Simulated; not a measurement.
# IrGa, BLYP with spin-orbit coupling: a self-consistent calculation at fixed positions

Program: an electronic-structure code (development build), plane waves with its own PAW datasets. The cell matches entry 1523837 of the Crystallography Open Database, at 0.983 times its volume per atom.

## Input

Lengths are in Å, energies in eV and positions fractional. Keys for the starting density, mixing and convergence are left out.

```yaml
crystal:
  lattice:
    - [2.987039, 0.0, 0.0]
    - [0.0, 2.987039, 0.0]
    - [0.0, 0.0, 2.987039]
  atoms:
    - { symbol: Ir, position: [0.5, 0.5, 0.5] }
    - { symbol: Ga, position: [0.0, 0.0, 0.0] }
kpoints:
  mp_grid: { grid: [6, 6, 6], shift: [0.0, 0.0, 0.0] }
magnetization:
  noncollinear: true
  spin_orbit: true
scf:
  occupations: { method: fermi_dirac }
hamiltonian:
  pseudopotentials: { kind: paw_fr }
  xc: blyp
basis:
  ecutwfc: 420
```

## Result

- Free energy: -15786.0660 eV per cell, -7893.0330 eV per atom (its zero depends on the PAW datasets)
- Energy extrapolated to zero smearing: -15786.0518 eV per cell
- Valence electrons: 30
- k-points at the start of the run: 20
- Spin: spinor wavefunctions, with every site's spin moment under 0.01 μB

Electrons near each atom are the smooth valence density's integral over a sphere (radii in Å: Ir 1.40, Ga 1.40). The spheres may overlap, only waves up to 11 Å⁻¹ are summed, and the values aren't ionic charges.

| Atom | Electrons |
|---|---|
| Ir 1 | 16.33 |
| Ga 2 | 12.72 |

Long-wave Fourier components of the smooth valence density, as its integral over the cell times exp(-iG·r), in electrons:

| h k l | d, Å | Re | Im |
|---|---|---|---|
| 0 0 1 | 2.987 | -0.88 | 0.00 |
| 0 1 0 | 2.987 | -0.88 | 0.00 |
| 1 0 0 | 2.987 | -0.88 | 0.00 |
| 0 1 1 | 2.112 | 13.5 | 0.00 |
| 0 1 -1 | 2.112 | 13.5 | 0.00 |
| 1 0 1 | 2.112 | 13.5 | 0.00 |
| 1 0 -1 | 2.112 | 13.5 | 0.00 |
| 1 1 0 | 2.112 | 13.5 | 0.00 |
| 1 -1 0 | 2.112 | 13.5 | 0.00 |
| 1 1 1 | 1.725 | 1.95 | 0.00 |
| 1 1 -1 | 1.725 | 1.95 | 0.00 |
| 1 -1 1 | 1.725 | 1.95 | 0.00 |
| 1 -1 -1 | 1.725 | 1.95 | 0.00 |
| 0 0 2 | 1.494 | 8.14 | 0.00 |

This state isn't known to be the ground state.
